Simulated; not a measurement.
# V10Gd2, PBE: a self-consistent calculation at fixed positions

Program: an electronic-structure code (development build), plane waves with its own PAW datasets. The cell is a known structure type with other elements put in, at an estimated volume. It was generated, and needn't be a real material.

## Input

Lengths are in Å, energies in eV and positions fractional. Keys for the starting density, mixing and convergence are left out.

```yaml
crystal:
  lattice:
    - [0.0, 8.96902682, 0.0]
    - [-2.58913595, 4.48451341, 4.20286861]
    - [2.58913595, 4.48451341, 4.20286861]
  atoms:
    - { symbol: V, position: [0.25, 0.25, 0.25], spin: 2.0 }
    - { symbol: V, position: [0.75, 0.75, 0.75], spin: 2.0 }
    - { symbol: V, position: [0.0, 0.0, 0.5], spin: 2.0 }
    - { symbol: V, position: [0.5, 0.5, 0.0], spin: 2.0 }
    - { symbol: V, position: [0.0, 0.5, 0.0], spin: 2.0 }
    - { symbol: V, position: [0.5, 0.0, 0.5], spin: 2.0 }
    - { symbol: Gd, position: [0.0, 0.0, 0.0], spin: 7.0 }
    - { symbol: Gd, position: [0.5, 0.5, 0.5], spin: 7.0 }
    - { symbol: V, position: [0.33335, 5.0e-05, 0.99995], spin: 2.0 }
    - { symbol: V, position: [0.83335, 0.50005, 0.49995], spin: 2.0 }
    - { symbol: V, position: [0.16665, 0.50005, 0.49995], spin: 2.0 }
    - { symbol: V, position: [0.66665, 5.0e-05, 0.99995], spin: 2.0 }
kpoints:
  mp_grid: { grid: [3, 4, 4], shift: [0.0, 0.0, 0.0] }
magnetization:
  spin_polarized: true
scf:
  occupations: { method: cold, width: 0.2465 }
hamiltonian:
  pseudopotentials: { kind: paw }
  xc: pbe
basis:
  ecutwfc: 420
```

## Result

- Free energy: -47784.5625 eV per cell, -3982.0469 eV per atom (its zero depends on the PAW datasets)
- Energy extrapolated to zero smearing: -47784.5644 eV per cell
- Valence electrons: 166
- k-points at the start of the run: 17
- Spin: collinear
- Total spin moment of the cell: about 16.3 μB

Electrons near each atom are the smooth valence density's integral over a sphere (radii in Å: V 1.40, Gd 1.40). The spheres may overlap, only waves up to 11 Å⁻¹ are summed, and the values aren't ionic charges. The spin moments are the program's own, from other spheres that don't overlap.

| Atom | Electrons | Spin moment, μB |
|---|---|---|
| V 1 | 12.49 | 0.15 |
| V 2 | 12.49 | 0.15 |
| V 3 | 12.49 | 0.22 |
| V 4 | 12.49 | 0.22 |
| V 5 | 12.49 | 0.22 |
| V 6 | 12.49 | 0.22 |
| Gd 7 | 15.86 | 7.03 |
| Gd 8 | 15.86 | 7.03 |
| V 9 | 12.47 | 0.01 |
| V 10 | 12.47 | 0.01 |
| V 11 | 12.47 | 0.01 |
| V 12 | 12.47 | 0.01 |

Long-wave Fourier components of the smooth valence density, as its integral over the cell times exp(-iG·r), in electrons:

| h k l | d, Å | Re | Im |
|---|---|---|---|
| 1 0 1 | 4.484 | -14.6 | -0.01 |
| 1 1 0 | 4.484 | -14.6 | 0.01 |
| 2 1 1 | 4.484 | -14.6 | 0.00 |
| 0 1 1 | 4.203 | 6.13 | 0.00 |
| 1 0 -1 | 3.067 | 21.3 | 0.01 |
| 1 1 2 | 3.067 | 21.3 | -0.01 |
| 1 2 1 | 3.067 | 21.3 | 0.01 |
| 1 -1 0 | 3.067 | 21.3 | -0.01 |
| 2 0 0 | 3.067 | 21.3 | 0.00 |
| 2 2 2 | 3.067 | 21.3 | 0.00 |
| 0 1 -1 | 2.589 | 33.0 | -0.02 |
| 3 1 2 | 2.589 | 33.1 | 0.01 |
| 3 2 1 | 2.589 | 33.1 | -0.01 |
| 2 0 2 | 2.242 | 41.0 | -0.01 |

This state isn't known to be the ground state.
